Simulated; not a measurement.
# O2Sb4Ba4Cu4, PBE +U: a self-consistent calculation at fixed positions

Program: an electronic-structure code (development build), plane waves with its own PAW datasets. The cell is a known structure type with other elements put in, at an estimated volume. It was generated, and needn't be a real material.

## Input

Lengths are in Å, energies in eV and positions fractional. Keys for the starting density, mixing and convergence are left out.

```yaml
crystal:
  lattice:
    - [4.70266096, 0.0, 0.0]
    - [-2.35133098, 4.07262489, 0.0]
    - [0.0, 0.0, 20.00877546]
  atoms:
    - { symbol: O, position: [0.3333, 0.6667, 0.75] }
    - { symbol: O, position: [0.6666, 0.3333, 0.25] }
    - { symbol: Sb, position: [0.3333, 0.6667, 0.3873] }
    - { symbol: Sb, position: [0.6666, 0.3333, 0.8873] }
    - { symbol: Sb, position: [0.3333, 0.6667, 0.1127] }
    - { symbol: Sb, position: [0.6667, 0.3334, 0.6127] }
    - { symbol: Ba, position: [0.0, 0.0, 0.25] }
    - { symbol: Ba, position: [0.0, 0.0, 0.75] }
    - { symbol: Ba, position: [0.0, 0.0, 0.0] }
    - { symbol: Ba, position: [0.0, 0.0, 0.5] }
    - { symbol: Cu, position: [0.3333, 0.6667, 0.6495] }
    - { symbol: Cu, position: [0.6666, 0.3333, 0.1495] }
    - { symbol: Cu, position: [0.3333, 0.6667, 0.8505] }
    - { symbol: Cu, position: [0.6667, 0.3334, 0.3505] }
kpoints:
  mp_grid: { grid: [5, 5, 1], shift: [0.0, 0.0, 0.5] }
magnetization:
  spin_polarized: true
scf:
  occupations: { method: fermi_dirac }
hamiltonian:
  pseudopotentials: { kind: paw }
  xc: pbe
  hubbard:
    projectors: all-electron-ortho-atomic
    sites:
      - { species: Cu, l: d, u_eff: 4.62 }
      - { species: O, l: p, u_eff: 1.2 }
basis:
  ecutwfc: 420
```

## Result

- Free energy: -77376.4122 eV per cell, -5526.8866 eV per atom (its zero depends on the PAW datasets)
- Energy extrapolated to zero smearing: -77376.2423 eV per cell
- Valence electrons: 188
- k-points at the start of the run: 13
- Spin: collinear, with every site's spin moment under 0.01 μB

Electrons near each atom are the smooth valence density's integral over a sphere (radii in Å: O 0.95, Sb 1.40, Ba 1.40, Cu 1.40). The spheres may overlap, only waves up to 11 Å⁻¹ are summed, and the values aren't ionic charges.

| Atom | Electrons |
|---|---|
| O 1 | 5.60 |
| O 2 | 5.60 |
| Sb 3 | 13.06 |
| Sb 4 | 13.07 |
| Sb 5 | 13.07 |
| Sb 6 | 13.06 |
| Ba 7 | 7.35 |
| Ba 8 | 7.35 |
| Ba 9 | 7.34 |
| Ba 10 | 7.34 |
| Cu 11 | 18.44 |
| Cu 12 | 18.44 |
| Cu 13 | 18.44 |
| Cu 14 | 18.44 |

Long-wave Fourier components of the smooth valence density, as its integral over the cell times exp(-iG·r), in electrons:

| h k l | d, Å | Re | Im |
|---|---|---|---|
| 0 0 2 | 10.004 | -25.6 | 0.00 |
| 0 0 4 | 5.002 | -65.2 | 0.00 |
| 0 1 0 | 4.073 | -38.7 | 0.01 |
| 1 -1 0 | 4.073 | -38.7 | -0.02 |
| 1 0 0 | 4.073 | -38.7 | -0.01 |
| 0 1 1 | 3.991 | -29.8 | 0.00 |
| 0 1 -1 | 3.991 | 29.9 | -0.01 |
| 1 -1 1 | 3.991 | -29.8 | -0.01 |
| 1 -1 -1 | 3.991 | 29.8 | 0.01 |
| 1 0 1 | 3.991 | 29.8 | 0.00 |
| 1 0 -1 | 3.991 | -29.9 | -0.01 |
| 0 1 2 | 3.772 | 11.3 | 0.00 |
| 0 1 -2 | 3.772 | 11.3 | 0.00 |
| 1 -1 2 | 3.772 | 11.3 | 0.00 |

This state isn't known to be the ground state.
